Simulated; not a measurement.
# LuCu5, PBE: a self-consistent calculation at fixed positions

Program: an electronic-structure code (development build), plane waves with its own PAW datasets. The cell is strained, with displaced atoms. It was generated, and needn't be a real material.

## Input

Lengths are in Å, energies in eV and positions fractional. Keys for the starting density, mixing and convergence are left out.

```yaml
crystal:
  lattice:
    - [0.010588, 3.556584, 3.522784]
    - [3.455618, 0.033087, 3.500285]
    - [3.432299, 3.510766, 0.056406]
  atoms:
    - { symbol: Lu, position: [0.998193, 0.002455, 0.983395] }
    - { symbol: Cu, position: [0.649744, 0.573882, 0.625501] }
    - { symbol: Cu, position: [0.10839, 0.639977, 0.618972] }
    - { symbol: Cu, position: [0.626201, 0.600625, 0.14476] }
    - { symbol: Cu, position: [0.581395, 0.172026, 0.625863] }
    - { symbol: Cu, position: [0.253319, 0.233158, 0.253558] }
kpoints:
  mp_grid: { grid: [5, 5, 5], shift: [0.0, 0.5, 0.5] }
magnetization:
  spin_polarized: false
scf:
  occupations: { method: fermi_dirac }
  lower_state_search: "off"
hamiltonian:
  pseudopotentials: { kind: paw }
  xc: pbe
basis:
  ecutwfc: 420
```

## Result

- Free energy: -47858.9204 eV per cell, -7976.4867 eV per atom (its zero depends on the PAW datasets)
- Energy extrapolated to zero smearing: -47858.8847 eV per cell
- Valence electrons: 120
- k-points at the start of the run: 63
- Spin: not polarised

Electrons near each atom are the smooth valence density's integral over a sphere (radii in Å: Lu 1.40, Cu 1.40). The spheres may overlap, only waves up to 11 Å⁻¹ are summed, and the values aren't ionic charges.

| Atom | Electrons |
|---|---|
| Lu 1 | 22.89 |
| Cu 2 | 18.91 |
| Cu 3 | 18.83 |
| Cu 4 | 18.87 |
| Cu 5 | 18.98 |
| Cu 6 | 18.34 |

Long-wave Fourier components of the smooth valence density, as the integral over the cell of the density times exp(-iG·r), in electrons:

| h k l | d, Å | Re | Im |
|---|---|---|---|
| 1 1 1 | 4.056 | -5.76 | -3.53 |
| 1 0 0 | 4.039 | -3.01 | 6.42 |
| 0 1 0 | 4.005 | -8.81 | -1.44 |
| 0 0 1 | 3.969 | -5.47 | 7.09 |
| 1 0 1 | 3.516 | 4.51 | 3.31 |
| 1 1 0 | 3.482 | 8.13 | -1.03 |
| 0 1 1 | 3.438 | 11.1 | 0.45 |
| 2 1 1 | 2.503 | 28.1 | 3.56 |
| 1 -1 0 | 2.463 | 28.7 | -19.0 |
| 1 2 1 | 2.459 | 29.9 | 3.21 |
| 1 1 2 | 2.454 | 28.0 | 3.54 |
| 0 1 -1 | 2.447 | 28.1 | 2.50 |
| 1 0 -1 | 2.435 | 27.4 | -2.13 |
| 2 0 1 | 2.128 | 24.0 | 33.5 |

This state isn't known to be the ground state.
